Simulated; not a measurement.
# LaRh2Si2, PBE: a self-consistent calculation at fixed positions

Program: an electronic-structure code (development build), plane waves with its own PAW datasets. The cell is a known structure type with other elements put in, then strained and with its atoms displaced. It was generated, and needn't be a real material.

## Input

Lengths are in Å, energies in eV and positions fractional. Keys for the starting density, mixing and convergence are left out.

```yaml
crystal:
  lattice:
    - [0.02502, 4.335038, -0.027511]
    - [4.300511, 0.02502, 0.047028]
    - [2.107314, 2.212467, -4.955633]
  atoms:
    - { symbol: La, position: [0.998116, 0.002778, 0.99965] }
    - { symbol: Rh, position: [0.732296, 0.247779, 0.507496] }
    - { symbol: Rh, position: [0.257578, 0.746843, 0.493163] }
    - { symbol: Si, position: [0.385045, 0.381236, 0.240044] }
    - { symbol: Si, position: [0.659066, 0.651316, 0.719864] }
kpoints:
  mp_grid: { grid: [5, 5, 4], shift: [0.5, 0.0, 0.5] }
magnetization:
  spin_polarized: false
scf:
  occupations: { method: fermi_dirac }
  lower_state_search: "off"
hamiltonian:
  pseudopotentials: { kind: paw }
  xc: pbe
basis:
  ecutwfc: 420
```

## Result

- Free energy: -20332.5229 eV per cell, -4066.5046 eV per atom (its zero depends on the PAW datasets)
- Energy extrapolated to zero smearing: -20332.4605 eV per cell
- Valence electrons: 53
- k-points at the start of the run: 50
- Spin: not polarised

Electrons near each atom are the smooth valence density's integral over a sphere (radii in Å: La 1.40, Rh 1.40, Si 1.40). The spheres may overlap, only waves up to 11 Å⁻¹ are summed, and the values aren't ionic charges.

| Atom | Electrons |
|---|---|
| La 1 | 8.20 |
| Rh 2 | 16.39 |
| Rh 3 | 16.39 |
| Si 4 | 3.52 |
| Si 5 | 3.71 |

Long-wave Fourier components of the smooth valence density, as its integral over the cell times exp(-iG·r), in electrons:

| h k l | d, Å | Re | Im |
|---|---|---|---|
| 0 0 1 | 4.964 | -21.4 | 0.04 |
| 1 0 1 | 3.992 | 4.03 | 0.15 |
| 0 1 0 | 3.978 | 3.29 | 0.16 |
| 1 0 0 | 3.954 | 1.33 | 0.36 |
| 0 1 1 | 3.914 | 4.37 | -0.13 |
| 1 1 1 | 3.071 | -15.5 | -1.33 |
| 1 -1 0 | 3.035 | -15.4 | -0.29 |
| 0 1 -1 | 2.651 | 3.39 | -0.33 |
| 1 0 2 | 2.647 | 4.36 | 0.17 |
| 1 1 0 | 2.619 | 21.6 | 0.96 |
| 1 -1 1 | 2.618 | 21.8 | 0.34 |
| 1 0 -1 | 2.614 | 6.37 | -0.17 |
| 1 1 2 | 2.604 | 21.7 | 0.85 |
| 0 1 2 | 2.595 | 2.18 | 0.08 |

This state isn't known to be the ground state.
